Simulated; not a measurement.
# NdCr2Si2, r2SCAN: a self-consistent calculation at fixed positions

Program: an electronic-structure code (development build), plane waves with its own PAW datasets. The cell is a known structure type with other elements put in, at an estimated volume. It was generated, and needn't be a real material.

## Input

Lengths are in Å, energies in eV and positions fractional. Keys for the starting density, mixing and convergence are left out.

```yaml
crystal:
  lattice:
    - [0.0, 4.00306324, 0.0]
    - [4.00306324, 0.0, 0.0]
    - [2.00153162, 2.00153162, -5.261656]
  atoms:
    - { symbol: Nd, position: [0.0, 0.0, 0.0] }
    - { symbol: Cr, position: [0.75, 0.25, 0.5] }
    - { symbol: Cr, position: [0.25, 0.75, 0.5] }
    - { symbol: Si, position: [0.3806, 0.3806, 0.2388] }
    - { symbol: Si, position: [0.6194, 0.6194, 0.7612] }
kpoints:
  mp_grid: { grid: [5, 5, 4], shift: [0.5, 0.5, 0.5] }
magnetization:
  spin_polarized: false
scf:
  occupations: { method: fermi_dirac, width: 0.0384 }
  lower_state_search: standard
hamiltonian:
  pseudopotentials: { kind: paw }
  xc: r2scan
basis:
  ecutwfc: 500
```

## Result

- Free energy: -15387.0248 eV per cell, -3077.4050 eV per atom (its zero depends on the PAW datasets)
- Energy extrapolated to zero smearing: -15386.9648 eV per cell
- Valence electrons: 50
- k-points at the start of the run: 30
- Spin: not polarised

Electrons near each atom are the smooth valence density's integral over a sphere (radii in Å: Nd 1.40, Cr 1.40, Si 1.40). The spheres may overlap, only waves up to 11 Å⁻¹ are summed, and the values aren't ionic charges.

| Atom | Electrons |
|---|---|
| Nd 1 | 11.54 |
| Cr 2 | 13.55 |
| Cr 3 | 13.55 |
| Si 4 | 3.75 |
| Si 5 | 3.75 |

Long-wave Fourier components of the smooth valence density, as its integral over the cell times exp(-iG·r), in electrons:

| h k l | d, Å | Re | Im |
|---|---|---|---|
| 0 0 1 | 5.262 | -13.4 | 0.00 |
| 0 1 0 | 3.741 | 5.67 | 0.00 |
| 0 1 1 | 3.741 | 5.67 | 0.00 |
| 1 0 0 | 3.741 | 5.67 | 0.00 |
| 1 0 1 | 3.741 | 5.67 | 0.00 |
| 1 1 1 | 2.831 | -10.2 | 0.00 |
| 1 -1 0 | 2.831 | -10.2 | 0.00 |
| 0 1 2 | 2.638 | 6.33 | 0.00 |
| 0 1 -1 | 2.638 | 6.33 | 0.00 |
| 1 0 2 | 2.638 | 6.33 | 0.00 |
| 1 0 -1 | 2.638 | 6.33 | 0.00 |
| 0 0 2 | 2.631 | 20.8 | 0.00 |
| 1 1 0 | 2.493 | 21.2 | 0.00 |
| 1 1 2 | 2.493 | 21.2 | 0.00 |

This state isn't known to be the ground state.
